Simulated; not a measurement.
# Li4Si2Ba2, a composed functional: a self-consistent calculation at fixed positions

Program: an electronic-structure code (development build), plane waves with its own PAW datasets. The cell matches entry 7221325 of the Crystallography Open Database, at 1.019 times its volume per atom.

## Input

Lengths are in Å, energies in eV and positions fractional. Keys for the starting density, mixing and convergence are left out.

```yaml
crystal:
  lattice:
    - [4.77018, 0.0, 0.0]
    - [0.0, 6.792978, 0.0]
    - [0.0, 0.0, 6.289795]
  atoms:
    - { symbol: Li, position: [0.0, 0.25, 0.598] }
    - { symbol: Li, position: [0.0, 0.75, 0.598] }
    - { symbol: Li, position: [0.5, 0.25, 0.402] }
    - { symbol: Li, position: [0.5, 0.75, 0.402] }
    - { symbol: Si, position: [0.0, 0.5, 0.302] }
    - { symbol: Si, position: [0.5, 0.0, 0.698] }
    - { symbol: Ba, position: [0.0, 0.0, 0.098] }
    - { symbol: Ba, position: [0.5, 0.5, 0.902] }
kpoints:
  mp_grid: { grid: [4, 3, 3], shift: [0.5, 0.0, 0.0] }
magnetization:
  spin_polarized: false
scf:
  occupations: { method: gaussian, width: 0.247 }
  lower_state_search: "off"
hamiltonian:
  pseudopotentials: { kind: paw }
  xc: { exchange: b88, correlation: vwn5 }
basis:
  ecutwfc: 420
```

## Result

- Free energy: -14214.8582 eV per cell, -1776.8573 eV per atom (its zero depends on the PAW datasets)
- Energy extrapolated to zero smearing: -14214.8368 eV per cell
- Valence electrons: 40
- k-points at the start of the run: 8
- Spin: not polarised

Electrons near each atom are the smooth valence density's integral over a sphere (radii in Å: Li 1.40, Si 1.40, Ba 1.40). The spheres may overlap, only waves up to 11 Å⁻¹ are summed, and the values aren't ionic charges.

| Atom | Electrons |
|---|---|
| Li 1 | 2.66 |
| Li 2 | 2.66 |
| Li 3 | 2.66 |
| Li 4 | 2.66 |
| Si 5 | 3.15 |
| Si 6 | 3.15 |
| Ba 7 | 7.39 |
| Ba 8 | 7.39 |

Long-wave Fourier components of the smooth valence density, as the integral over the cell of the density times exp(-iG·r), in electrons:

| h k l | d, Å | Re | Im |
|---|---|---|---|
| 0 0 1 | 6.290 | 1.66 | 0.00 |
| 0 1 1 | 4.615 | 0.00 | -1.89 |
| 0 1 -1 | 4.615 | 0.00 | 1.89 |
| 1 1 0 | 3.904 | 5.94 | 0.00 |
| 1 -1 0 | 3.904 | 5.94 | 0.00 |
| 1 0 1 | 3.801 | 0.00 | -4.75 |
| 1 0 -1 | 3.801 | 0.00 | 4.75 |
| 0 2 0 | 3.397 | 3.74 | 0.00 |
| 1 1 1 | 3.317 | 7.62 | 0.00 |
| 1 1 -1 | 3.317 | 7.62 | 0.00 |
| 1 -1 1 | 3.317 | 7.62 | 0.00 |
| 1 -1 -1 | 3.317 | 7.62 | 0.00 |
| 0 0 2 | 3.145 | 3.10 | 0.00 |
| 0 2 1 | 2.989 | 11.0 | 0.00 |

This state isn't known to be the ground state.
